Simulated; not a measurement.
# Rb4BiP2, a composed functional: a self-consistent calculation at fixed positions

Program: an electronic-structure code (development build), plane waves with its own PAW datasets. The cell is a known structure type with other elements put in, at an estimated volume. It was generated, and needn't be a real material.

## Input

Lengths are in Å, energies in eV and positions fractional. Keys for the starting density, mixing and convergence are left out.

```yaml
crystal:
  lattice:
    - [3.010018, 5.213504, 0.0]
    - [-3.010018, 5.213504, 0.0]
    - [0.0, -3.475666, 9.545786]
  atoms:
    - { symbol: Rb, position: [0.3891, 0.3891, 0.1673] }
    - { symbol: Rb, position: [0.6109, 0.6109, 0.8327] }
    - { symbol: Bi, position: [0.0, 0.0, 0.0] }
    - { symbol: P, position: [0.0883, 0.0883, 0.2649] }
    - { symbol: P, position: [0.9117, 0.9117, 0.7351] }
    - { symbol: Rb, position: [0.208, 0.208, 0.624] }
    - { symbol: Rb, position: [0.792, 0.792, 0.376] }
kpoints:
  mp_grid: { grid: [4, 4, 2], shift: [0.0, 0.0, 0.0] }
magnetization:
  spin_polarized: false
scf:
  occupations: { method: fermi_dirac }
  lower_state_search: "off"
hamiltonian:
  pseudopotentials: { kind: paw }
  xc: { exchange: { rpw86: 0.26, slater: 0.74 }, correlation: lyp }
basis:
  ecutwfc: 420
```

## Result

- Free energy: -26249.1349 eV per cell, -3749.8764 eV per atom (its zero depends on the PAW datasets)
- Energy extrapolated to zero smearing: -26248.9714 eV per cell
- Valence electrons: 61
- k-points at the start of the run: 14
- Spin: not polarised

Electrons near each atom are the smooth valence density's integral over a sphere (radii in Å: Rb 1.40, Bi 1.40, P 1.39). The spheres may overlap, only waves up to 11 Å⁻¹ are summed, and the values aren't ionic charges.

| Atom | Electrons |
|---|---|
| Rb 1 | 7.44 |
| Rb 2 | 7.44 |
| Bi 3 | 12.94 |
| P 4 | 4.25 |
| P 5 | 4.25 |
| Rb 6 | 7.43 |
| Rb 7 | 7.43 |

Long-wave Fourier components of the smooth valence density, as its integral over the cell times exp(-iG·r), in electrons:

| h k l | d, Å | Re | Im |
|---|---|---|---|
| 0 0 1 | 9.546 | 9.58 | 0.00 |
| 0 1 0 | 5.129 | 11.5 | 0.00 |
| 1 0 0 | 5.129 | 11.5 | 0.00 |
| 1 1 -1 | 5.129 | 11.5 | 0.00 |
| 0 1 -1 | 4.899 | 5.90 | 0.00 |
| 1 0 -1 | 4.899 | 5.90 | 0.00 |
| 1 1 0 | 4.899 | 5.89 | 0.00 |
| 0 0 2 | 4.773 | -1.85 | 0.00 |
| 0 1 1 | 4.215 | 1.52 | 0.00 |
| 1 0 1 | 4.215 | 1.52 | 0.00 |
| 1 1 -2 | 4.215 | 1.52 | 0.00 |
| 0 1 -2 | 3.855 | 25.3 | 0.00 |
| 1 0 -2 | 3.855 | 25.3 | 0.00 |
| 1 1 1 | 3.855 | 25.3 | 0.00 |

This state isn't known to be the ground state.
